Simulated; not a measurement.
# F6Er2Co, a composed functional: a self-consistent calculation at fixed positions

Program: an electronic-structure code (development build), plane waves with its own PAW datasets. The cell is a known structure type with other elements put in, at an estimated volume. It was generated, and needn't be a real material.

## Input

Lengths are in Å, energies in eV and positions fractional. Keys for the starting density, mixing and convergence are left out.

```yaml
crystal:
  lattice:
    - [0.0, 3.93994, 3.93994]
    - [3.93994, 0.0, 3.93994]
    - [3.93994, 3.93994, 0.0]
  atoms:
    - { symbol: F, position: [0.805, 0.195, 0.195] }
    - { symbol: F, position: [0.195, 0.805, 0.195] }
    - { symbol: F, position: [0.195, 0.805, 0.805] }
    - { symbol: F, position: [0.805, 0.195, 0.805] }
    - { symbol: F, position: [0.195, 0.195, 0.805] }
    - { symbol: F, position: [0.805, 0.805, 0.195] }
    - { symbol: Er, position: [0.25, 0.25, 0.25] }
    - { symbol: Er, position: [0.75, 0.75, 0.75] }
    - { symbol: Co, position: [0.0, 0.0, 0.0] }
kpoints:
  mp_grid: { grid: [4, 4, 4], shift: [0.0, 0.0, 0.0] }
magnetization:
  spin_polarized: false
scf:
  occupations: { method: fermi_dirac }
  lower_state_search: standard
hamiltonian:
  pseudopotentials: { kind: paw }
  xc: { exchange: r2scan, correlation: pbesol }
basis:
  ecutwfc: 500
```

## Result

- Free energy: -34217.0555 eV per cell, -3801.8951 eV per atom (its zero depends on the PAW datasets)
- Energy extrapolated to zero smearing: -34216.6674 eV per cell
- Valence electrons: 103
- k-points at the start of the run: 36 (the crystal's symmetry wasn't imposed)
- Spin: not polarised

Electrons near each atom are the smooth valence density's integral over a sphere (radii in Å: F 0.96, Er 1.40, Co 1.39). The spheres may overlap, only waves up to 11 Å⁻¹ are summed, and the values aren't ionic charges.

| Atom | Electrons |
|---|---|
| F 1 | 7.04 |
| F 2 | 7.04 |
| F 3 | 7.04 |
| F 4 | 7.04 |
| F 5 | 7.04 |
| F 6 | 7.04 |
| Er 7 | 19.96 |
| Er 8 | 19.96 |
| Co 9 | 26.26 |

Long-wave Fourier components of the smooth valence density, as its integral over the cell times exp(-iG·r), in electrons:

| h k l | d, Å | Re | Im |
|---|---|---|---|
| 0 0 1 | 4.550 | 27.3 | 0.00 |
| 0 1 0 | 4.550 | 27.3 | 0.00 |
| 1 0 0 | 4.550 | 27.3 | 0.00 |
| 1 1 1 | 4.550 | 27.3 | 0.00 |
| 0 1 1 | 3.940 | -4.85 | 0.00 |
| 1 0 1 | 3.940 | -4.85 | 0.00 |
| 1 1 0 | 3.940 | -4.85 | 0.00 |
| 0 1 -1 | 2.786 | 34.4 | 0.00 |
| 1 0 -1 | 2.786 | 34.4 | 0.00 |
| 1 1 2 | 2.786 | 34.4 | 0.00 |
| 1 2 1 | 2.786 | 34.4 | 0.00 |
| 1 -1 0 | 2.786 | 34.4 | 0.00 |
| 2 1 1 | 2.786 | 34.4 | 0.00 |
| 0 1 2 | 2.376 | 9.18 | 0.00 |

This state isn't known to be the ground state.
